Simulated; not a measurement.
# Co2Cl4, r2SCAN: a self-consistent calculation at fixed positions

Program: an electronic-structure code (development build), plane waves with its own PAW datasets. The cell is a known structure type with other elements put in, at an estimated volume. It was generated, and needn't be a real material.

## Input

Lengths are in Å, energies in eV and positions fractional. Keys for the starting density, mixing and convergence are left out.

```yaml
crystal:
  lattice:
    - [5.80306881, 0.0, 0.0]
    - [0.0, 5.80306881, 0.0]
    - [0.0, 0.0, 3.81465701]
  atoms:
    - { symbol: Co, position: [0.0, 0.0, 0.0], spin: 3.0 }
    - { symbol: Co, position: [0.5, 0.5, 0.5], spin: -3.0 }
    - { symbol: Cl, position: [0.304, 0.304, 0.0] }
    - { symbol: Cl, position: [0.696, 0.696, 0.0] }
    - { symbol: Cl, position: [0.804, 0.196, 0.5] }
    - { symbol: Cl, position: [0.196, 0.804, 0.5] }
kpoints:
  mp_grid: { grid: [3, 3, 5], shift: [0.0, 0.0, 0.5] }
magnetization:
  spin_polarized: true
scf:
  occupations: { method: fermi_dirac, width: 0.0655 }
hamiltonian:
  pseudopotentials: { kind: paw }
  xc: r2scan
basis:
  ecutwfc: 500
```

## Result

- Free energy: -14602.9287 eV per cell, -2433.8215 eV per atom (its zero depends on the PAW datasets)
- Energy extrapolated to zero smearing: -14602.9287 eV per cell
- Valence electrons: 62
- k-points at the start of the run: 12
- Spin: collinear
- Total spin moment of the cell: about 0.0 μB

Electrons near each atom are the smooth valence density's integral over a sphere (radii in Å: Co 1.39, Cl 1.28). The spheres may overlap, only waves up to 11 Å⁻¹ are summed, and the values aren't ionic charges. The spin moments are the program's own, from other spheres that don't overlap.

| Atom | Electrons | Spin moment, μB |
|---|---|---|
| Co 1 | 15.90 | 2.62 |
| Co 2 | 15.90 | -2.62 |
| Cl 3 | 6.26 | -0.03 |
| Cl 4 | 6.26 | -0.03 |
| Cl 5 | 6.26 | 0.03 |
| Cl 6 | 6.26 | 0.03 |

Long-wave Fourier components of the smooth valence density, as its integral over the cell times exp(-iG·r), in electrons:

| h k l | d, Å | Re | Im |
|---|---|---|---|
| 1 1 0 | 4.103 | 30.0 | 0.00 |
| 1 -1 0 | 4.103 | 30.0 | 0.00 |
| 0 1 1 | 3.188 | 20.4 | 0.00 |
| 0 1 -1 | 3.188 | 20.4 | 0.00 |
| 1 0 1 | 3.188 | 20.4 | 0.00 |
| 1 0 -1 | 3.188 | 20.4 | 0.00 |
| 0 2 0 | 2.901 | 14.2 | 0.00 |
| 2 0 0 | 2.901 | 14.2 | 0.00 |
| 1 1 1 | 2.794 | -11.2 | 0.00 |
| 1 1 -1 | 2.794 | -11.2 | 0.00 |
| 1 -1 1 | 2.794 | 11.2 | 0.00 |
| 1 -1 -1 | 2.794 | 11.2 | 0.00 |
| 1 2 0 | 2.595 | 6.56 | 0.00 |
| 1 -2 0 | 2.595 | -6.56 | 0.00 |

This state isn't known to be the ground state.
